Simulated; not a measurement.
# CuOCN2S2, r2SCAN: a self-consistent calculation at fixed positions

Program: an electronic-structure code (development build), plane waves with its own PAW datasets. The cell is a crystal's, with a point defect. It was generated, and needn't be a real material.

## Input

Lengths are in Å, energies in eV and positions fractional. Keys for the starting density, mixing and convergence are left out.

```yaml
crystal:
  lattice:
    - [3.893111, 0.033562, -0.001468]
    - [1.695288, 5.245743, 0.061652]
    - [0.525452, 1.190341, 5.960765]
  atoms:
    - { symbol: Cu, position: [0.981247, 0.0107, 0.991577] }
    - { symbol: O, position: [0.217561, 0.500407, 0.78483] }
    - { symbol: C, position: [0.741087, 0.504643, 0.226761] }
    - { symbol: "N", position: [0.846031, 0.281578, 0.158387] }
    - { symbol: "N", position: [0.138522, 0.72781, 0.844095] }
    - { symbol: S, position: [0.31939, 0.20667, 0.704825] }
    - { symbol: S, position: [0.639091, 0.775316, 0.299376] }
kpoints:
  mp_grid: { grid: [5, 4, 3], shift: [0.5, 0.0, 0.5] }
magnetization:
  spin_polarized: false
scf:
  occupations: { method: fermi_dirac, width: 0.024 }
  lower_state_search: "off"
hamiltonian:
  pseudopotentials: { kind: paw }
  xc: r2scan
basis:
  ecutwfc: 500
```

## Result

- Free energy: -10023.9742 eV per cell, -1431.9963 eV per atom (its zero depends on the PAW datasets)
- Energy extrapolated to zero smearing: -10023.9694 eV per cell
- Valence electrons: 51
- k-points at the start of the run: 31
- Spin: not polarised

Electrons near each atom are the smooth valence density's integral over a sphere (radii in Å: Cu 1.40, O 0.95, C 1.06, N 1.02, S 1.32). The spheres may overlap, only waves up to 11 Å⁻¹ are summed, and the values aren't ionic charges.

| Atom | Electrons |
|---|---|
| Cu 1 | 18.80 |
| O 2 | 5.87 |
| C 3 | 4.44 |
| N 4 | 5.07 |
| N 5 | 5.01 |
| S 6 | 5.37 |
| S 7 | 5.75 |

Long-wave Fourier components of the smooth valence density, as its integral over the cell times exp(-iG·r), in electrons:

| h k l | d, Å | Re | Im |
|---|---|---|---|
| 0 0 1 | 5.946 | 21.3 | 2.69 |
| 0 1 0 | 5.118 | 8.97 | -0.96 |
| 0 1 1 | 4.349 | 14.4 | -1.69 |
| 1 0 0 | 3.693 | 17.4 | -0.15 |
| 1 1 0 | 3.553 | 13.8 | 1.53 |
| 0 1 -1 | 3.535 | 13.0 | -0.59 |
| 1 1 1 | 3.293 | 6.14 | 1.09 |
| 1 0 1 | 3.164 | 33.1 | 3.82 |
| 1 0 -1 | 3.112 | 2.83 | -1.17 |
| 0 0 2 | 2.973 | 1.85 | 2.77 |
| 1 1 -1 | 2.854 | 28.7 | 1.95 |
| 0 1 2 | 2.838 | 11.2 | -0.41 |
| 1 -1 0 | 2.638 | 10.5 | 4.30 |
| 0 2 0 | 2.559 | 9.94 | -1.92 |

This state isn't known to be the ground state.
